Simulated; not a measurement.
# LaCo2Cu2, r2SCAN: a self-consistent calculation at fixed positions

Program: an electronic-structure code (development build), plane waves with its own PAW datasets. The cell is a known structure type with other elements put in, at an estimated volume. It was generated, and needn't be a real material.

## Input

Lengths are in Å, energies in eV and positions fractional. Keys for the starting density, mixing and convergence are left out.

```yaml
crystal:
  lattice:
    - [0.0, 3.813643, 0.0]
    - [3.813643, 0.0, 0.0]
    - [1.906822, 1.906822, -5.387011]
  atoms:
    - { symbol: La, position: [0.0, 0.0, 0.0] }
    - { symbol: Co, position: [0.75, 0.25, 0.5] }
    - { symbol: Co, position: [0.25, 0.75, 0.5] }
    - { symbol: Cu, position: [0.375, 0.375, 0.25] }
    - { symbol: Cu, position: [0.625, 0.625, 0.75] }
kpoints:
  mp_grid: { grid: [5, 5, 4], shift: [0.5, 0.5, 0.5] }
magnetization:
  spin_polarized: false
scf:
  occupations: { method: fermi_dirac }
  lower_state_search: "off"
hamiltonian:
  pseudopotentials: { kind: paw }
  xc: r2scan
basis:
  ecutwfc: 500
```

## Result

- Free energy: -29788.4453 eV per cell, -5957.6891 eV per atom (its zero depends on the PAW datasets)
- Energy extrapolated to zero smearing: -29788.3062 eV per cell
- Valence electrons: 83
- k-points at the start of the run: 30
- Spin: not polarised

Electrons near each atom are the smooth valence density's integral over a sphere (radii in Å: La 1.40, Co 1.39, Cu 1.40). The spheres may overlap, only waves up to 11 Å⁻¹ are summed, and the values aren't ionic charges.

| Atom | Electrons |
|---|---|
| La 1 | 8.23 |
| Co 2 | 16.82 |
| Co 3 | 16.82 |
| Cu 4 | 18.98 |
| Cu 5 | 18.98 |

Long-wave Fourier components of the smooth valence density, as its integral over the cell times exp(-iG·r), in electrons:

| h k l | d, Å | Re | Im |
|---|---|---|---|
| 0 0 1 | 5.387 | -23.0 | 0.00 |
| 0 1 0 | 3.595 | -17.0 | 0.00 |
| 0 1 1 | 3.595 | -17.0 | 0.00 |
| 1 0 0 | 3.595 | -17.0 | 0.00 |
| 1 0 1 | 3.595 | -17.0 | 0.00 |
| 1 1 1 | 2.697 | 7.13 | 0.00 |
| 1 -1 0 | 2.697 | 7.14 | 0.00 |
| 0 0 2 | 2.693 | -0.70 | 0.00 |
| 0 1 2 | 2.615 | 22.2 | 0.00 |
| 0 1 -1 | 2.615 | 22.2 | 0.00 |
| 1 0 2 | 2.615 | 22.2 | 0.00 |
| 1 0 -1 | 2.615 | 22.2 | 0.00 |
| 1 1 2 | 2.411 | 24.7 | 0.00 |
| 1 1 0 | 2.411 | 24.7 | 0.00 |

This state isn't known to be the ground state.
